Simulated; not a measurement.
# Cr2Cl4, r2SCANh: a self-consistent calculation at fixed positions

Program: an electronic-structure code (development build), plane waves with its own PAW datasets. The cell is strained, with displaced atoms. It was generated, and needn't be a real material.

## Input

Lengths are in Å, energies in eV and positions fractional. Keys for the starting density, mixing and convergence are left out.

```yaml
crystal:
  lattice:
    - [6.096538, -0.036322, -0.059566]
    - [-0.040274, 6.780209, 0.029639]
    - [-0.034779, 0.015607, 3.513051]
  atoms:
    - { symbol: Cr, position: [0.99296, 0.940084, 0.02819], spin: 3.0 }
    - { symbol: Cr, position: [0.525562, 0.49954, 0.529537], spin: -3.0 }
    - { symbol: Cl, position: [0.33464, 0.381299, 0.987753] }
    - { symbol: Cl, position: [0.703627, 0.642345, 0.969471] }
    - { symbol: Cl, position: [0.803562, 0.136284, 0.536064] }
    - { symbol: Cl, position: [0.166369, 0.859098, 0.508816] }
kpoints:
  mp_grid: { grid: [2, 2, 3], shift: [0, 0, 0] }
magnetization:
  spin_polarized: true
scf:
  occupations: { method: fermi_dirac }
hamiltonian:
  pseudopotentials: { kind: paw }
  xc: r2scanh
basis:
  ecutwfc: 500
```

## Result

The hybrid ran on the mesh above. Its free energy and density were then corrected to a 3×3×5 mesh, by adding the change that an r2SCAN run showed between the two meshes.

- Free energy: -11105.0778 eV per cell, -1850.8463 eV per atom (its zero depends on the PAW datasets)
- Valence electrons: 56
- k-points at the start of the run: 8
- Spin: collinear
- Total spin moment of the cell: about 0.0 μB

Electrons near each atom are the smooth valence density's integral over a sphere (radii in Å: Cr 1.40, Cl 1.28). The spheres may overlap, only waves up to 11 Å⁻¹ are summed, and the values aren't ionic charges. The spin moments are the program's own, from other spheres that don't overlap.

| Atom | Electrons | Spin moment, μB |
|---|---|---|
| Cr 1 | 13.48 | 3.08 |
| Cr 2 | 13.52 | -3.14 |
| Cl 3 | 6.39 | 0.01 |
| Cl 4 | 6.43 | 0.02 |
| Cl 5 | 6.26 | -0.04 |
| Cl 6 | 6.52 | 0.01 |

Long-wave Fourier components of the smooth valence density, as the integral over the cell of the density times exp(-iG·r), in electrons:

| h k l | d, Å | Re | Im |
|---|---|---|---|
| 0 1 0 | 6.780 | -1.31 | 5.26 |
| 1 0 0 | 6.095 | 0.37 | 3.56 |
| 1 -1 0 | 4.559 | 27.3 | -6.31 |
| 1 1 0 | 4.506 | 27.4 | 4.76 |
| 0 0 1 | 3.512 | 0.04 | 2.49 |
| 0 2 0 | 3.390 | 15.5 | 6.92 |
| 0 1 1 | 3.130 | 9.14 | 0.30 |
| 0 1 -1 | 3.108 | 7.67 | 7.04 |
| 1 0 -1 | 3.069 | 13.9 | 2.45 |
| 2 0 0 | 3.048 | 9.28 | -1.92 |
| 1 0 1 | 3.018 | 11.4 | -4.35 |
| 1 -2 0 | 2.977 | -15.0 | -5.22 |
| 1 2 0 | 2.948 | 9.05 | 7.07 |
| 1 -1 -1 | 2.811 | 8.82 | -2.02 |

This state isn't known to be the ground state. The atoms' spin moments are those before the correction to the finer mesh.
